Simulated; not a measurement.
# ScMn4Al8, a composed functional: a self-consistent calculation at fixed positions

Program: an electronic-structure code (development build), plane waves with its own PAW datasets. The cell matches entry 1533996 of the Crystallography Open Database, at 1.013 times its volume per atom.

## Input

Lengths are in Å, energies in eV and positions fractional. Keys for the starting density, mixing and convergence are left out.

```yaml
crystal:
  lattice:
    - [0.0, 0.0, 5.085198]
    - [4.406019, -4.406019, 2.542599]
    - [4.406019, 4.406019, -2.542599]
  atoms:
    - { symbol: Sc, position: [0.0, 0.0, 0.0] }
    - { symbol: Mn, position: [0.5, 0.0, 0.5] }
    - { symbol: Mn, position: [0.5, 0.5, 0.0] }
    - { symbol: Mn, position: [0.0, 0.0, 0.5] }
    - { symbol: Mn, position: [0.0, 0.5, 0.0] }
    - { symbol: Al, position: [0.5, 0.781, 0.781] }
    - { symbol: Al, position: [0.281, 0.219, 0.781] }
    - { symbol: Al, position: [0.5, 0.219, 0.219] }
    - { symbol: Al, position: [0.719, 0.781, 0.219] }
    - { symbol: Al, position: [0.0, 0.3378, 0.3378] }
    - { symbol: Al, position: [0.3378, 0.6622, 0.3378] }
    - { symbol: Al, position: [0.0, 0.6622, 0.6622] }
    - { symbol: Al, position: [0.6622, 0.3378, 0.6622] }
kpoints:
  mp_grid: { grid: [4, 3, 3], shift: [0.0, 0.5, 0.5] }
magnetization:
  spin_polarized: false
scf:
  occupations: { method: fermi_dirac }
  lower_state_search: "off"
hamiltonian:
  pseudopotentials: { kind: paw }
  xc:
    exchange: { pbe: { weight: 1.0, kappa: 1.105, mu: 0.2079 } }
    correlation: pbesol
basis:
  ecutwfc: 420
```

## Result

- Free energy: -22062.2523 eV per cell, -1697.0963 eV per atom (its zero depends on the PAW datasets)
- Energy extrapolated to zero smearing: -22062.0898 eV per cell
- Valence electrons: 95
- k-points at the start of the run: 14
- Spin: not polarised

Electrons near each atom are the smooth valence density's integral over a sphere (radii in Å: Sc 1.40, Mn 1.40, Al 1.40). The spheres may overlap, only waves up to 11 Å⁻¹ are summed, and the values aren't ionic charges.

| Atom | Electrons |
|---|---|
| Sc 1 | 9.45 |
| Mn 2 | 14.81 |
| Mn 3 | 14.81 |
| Mn 4 | 14.80 |
| Mn 5 | 14.80 |
| Al 6 | 2.39 |
| Al 7 | 2.38 |
| Al 8 | 2.39 |
| Al 9 | 2.38 |
| Al 10 | 2.22 |
| Al 11 | 2.22 |
| Al 12 | 2.22 |
| Al 13 | 2.22 |

Long-wave Fourier components of the smooth valence density, as its integral over the cell times exp(-iG·r), in electrons:

| h k l | d, Å | Re | Im |
|---|---|---|---|
| 0 0 1 | 6.231 | 6.68 | 0.00 |
| 0 1 0 | 6.231 | 6.68 | 0.00 |
| 0 1 -1 | 4.406 | -40.3 | 0.00 |
| 0 1 1 | 4.406 | -40.3 | 0.00 |
| 1 0 0 | 4.404 | 6.15 | 0.00 |
| 1 0 -1 | 4.404 | 6.15 | 0.00 |
| 1 1 0 | 4.404 | 6.15 | 0.00 |
| 1 1 -1 | 4.404 | 6.15 | 0.00 |
| 0 0 2 | 3.115 | 45.8 | 0.00 |
| 0 2 0 | 3.115 | 45.8 | 0.00 |
| 1 0 -2 | 3.115 | 6.21 | 0.00 |
| 1 1 -2 | 3.115 | 6.22 | 0.00 |
| 1 0 1 | 3.115 | 6.21 | 0.00 |
| 1 1 1 | 3.115 | 6.22 | 0.00 |

This state isn't known to be the ground state.
